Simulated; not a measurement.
# Nb3Mn3Ge3, PBE: a self-consistent calculation at fixed positions

Program: an electronic-structure code (development build), plane waves with its own PAW datasets. The cell is strained, with displaced atoms. It was generated, and needn't be a real material.

## Input

Lengths are in Å, energies in eV and positions fractional. Keys for the starting density, mixing and convergence are left out.

```yaml
crystal:
  lattice:
    - [6.521417, -0.130222, -0.020784]
    - [-3.373484, 5.600774, 0.01689]
    - [-0.011539, 0.004166, 3.506068]
  atoms:
    - { symbol: Nb, position: [0.583342, 0.003308, 0.492975] }
    - { symbol: Nb, position: [0.418716, 0.428483, 0.501576] }
    - { symbol: Nb, position: [0.996514, 0.579477, 0.502616] }
    - { symbol: Mn, position: [0.257489, 0.006466, 0.987356] }
    - { symbol: Mn, position: [0.744271, 0.749367, 0.998351] }
    - { symbol: Mn, position: [0.004571, 0.247718, 0.007519] }
    - { symbol: Ge, position: [0.328151, 0.666203, 0.010906] }
    - { symbol: Ge, position: [0.669362, 0.339647, 0.993908] }
    - { symbol: Ge, position: [0.995773, 0.998152, 0.491473] }
kpoints:
  mp_grid: { grid: [3, 3, 5], shift: [0.5, 0.0, 0.0] }
magnetization:
  spin_polarized: false
scf:
  occupations: { method: fermi_dirac }
  lower_state_search: "off"
hamiltonian:
  pseudopotentials: { kind: paw }
  xc: pbe
basis:
  ecutwfc: 420
```

## Result

- Free energy: -38240.7966 eV per cell, -4248.9774 eV per atom (its zero depends on the PAW datasets)
- Energy extrapolated to zero smearing: -38240.6542 eV per cell
- Valence electrons: 126
- k-points at the start of the run: 23
- Spin: not polarised

Electrons near each atom are the smooth valence density's integral over a sphere (radii in Å: Nb 1.40, Mn 1.40, Ge 1.40). The spheres may overlap, only waves up to 11 Å⁻¹ are summed, and the values aren't ionic charges.

| Atom | Electrons |
|---|---|
| Nb 1 | 11.50 |
| Nb 2 | 11.49 |
| Nb 3 | 11.53 |
| Mn 4 | 14.92 |
| Mn 5 | 15.03 |
| Mn 6 | 14.96 |
| Ge 7 | 13.75 |
| Ge 8 | 13.74 |
| Ge 9 | 13.73 |

Long-wave Fourier components of the smooth valence density, as its integral over the cell times exp(-iG·r), in electrons:

| h k l | d, Å | Re | Im |
|---|---|---|---|
| 1 -1 0 | 5.717 | 5.90 | 0.76 |
| 0 1 0 | 5.532 | 4.82 | 0.09 |
| 1 0 0 | 5.519 | 4.99 | 0.21 |
| 0 0 1 | 3.506 | 20.9 | -0.55 |
| 1 -2 0 | 3.267 | 10.6 | -7.86 |
| 2 -1 0 | 3.259 | 10.8 | 9.46 |
| 1 1 0 | 3.156 | 9.62 | -8.95 |
| 1 -1 -1 | 2.998 | -5.97 | -0.34 |
| 1 -1 1 | 2.980 | -1.09 | -0.41 |
| 1 0 -1 | 2.965 | -4.40 | -0.18 |
| 0 1 1 | 2.964 | -3.64 | -0.53 |
| 0 1 -1 | 2.958 | -4.23 | -0.49 |
| 1 0 1 | 2.954 | -4.42 | -1.41 |
| 2 -2 0 | 2.859 | 3.02 | 2.39 |

This state isn't known to be the ground state.
